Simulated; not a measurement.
# Si2Co3S2, LDA: a self-consistent calculation at fixed positions

Program: an electronic-structure code (development build), plane waves with its own PAW datasets. The cell is a known structure type with other elements put in, at an estimated volume. It was generated, and needn't be a real material.

## Input

Lengths are in Å, energies in eV and positions fractional. Keys for the starting density, mixing and convergence are left out.

```yaml
crystal:
  lattice:
    - [0.0, -2.86323705, 4.11259452]
    - [2.42523902, -1.52194076, -4.11259452]
    - [2.75188316, 1.52194076, 4.11259452]
  atoms:
    - { symbol: Si, position: [0.0, 0.0, 0.0] }
    - { symbol: Co, position: [0.0, 0.5, 0.5], spin: 3, spin_axis: [-0.89341, -0.27489, 0.35533] }
    - { symbol: Co, position: [0.5, 0.0, 0.5], spin: 3, spin_axis: [0.01629, -0.90265, -0.43006] }
    - { symbol: Co, position: [0.0, 0.0, 0.5], spin: 3, spin_axis: [0.95435, 0.02653, 0.29752] }
    - { symbol: S, position: [0.721, 0.279, 0.837] }
    - { symbol: S, position: [0.279, 0.721, 0.163] }
    - { symbol: Si, position: [0.5, 0.5, 0.5] }
kpoints:
  mp_grid: { grid: [5, 5, 4], shift: [0.0, 0.0, 0.0] }
magnetization:
  noncollinear: true
  spin_orbit: false
scf:
  occupations: { method: fermi_dirac }
hamiltonian:
  pseudopotentials: { kind: paw }
  xc: lda
basis:
  ecutwfc: 420
```

## Result

- Free energy: -18147.0344 eV per cell, -2592.4335 eV per atom (its zero depends on the PAW datasets)
- Energy extrapolated to zero smearing: -18146.9601 eV per cell
- Valence electrons: 71
- k-points at the start of the run: 51
- Spin: spinor wavefunctions, with every site's spin moment under 0.01 μB

Electrons near each atom are the smooth valence density's integral over a sphere (radii in Å: Si 1.40, Co 1.39, S 1.32). The spheres may overlap, only waves up to 11 Å⁻¹ are summed, and the values aren't ionic charges.

| Atom | Electrons |
|---|---|
| Si 1 | 3.08 |
| Co 2 | 17.69 |
| Co 3 | 17.69 |
| Co 4 | 17.69 |
| S 5 | 5.94 |
| S 6 | 5.94 |
| Si 7 | 3.27 |

Long-wave Fourier components of the smooth valence density, as its integral over the cell times exp(-iG·r), in electrons:

| h k l | d, Å | Re | Im |
|---|---|---|---|
| 0 0 1 | 4.293 | -39.5 | 0.00 |
| 1 0 0 | 4.113 | 13.0 | 0.00 |
| 0 1 0 | 4.113 | 13.0 | 0.00 |
| 1 -1 1 | 4.113 | 13.0 | 0.00 |
| 0 1 -1 | 3.599 | -16.8 | 0.00 |
| 1 0 1 | 3.599 | -16.8 | 0.00 |
| 1 -1 0 | 3.599 | -16.8 | 0.00 |
| 1 0 -1 | 2.586 | -7.60 | 0.00 |
| 1 -1 2 | 2.586 | -7.60 | 0.00 |
| 0 1 1 | 2.586 | -7.60 | 0.00 |
| 1 1 0 | 2.506 | -6.91 | 0.00 |
| 2 -1 1 | 2.506 | -6.91 | 0.00 |
| 1 -2 1 | 2.506 | -6.91 | 0.00 |
| 0 1 -2 | 2.215 | 8.29 | 0.00 |

This state isn't known to be the ground state.
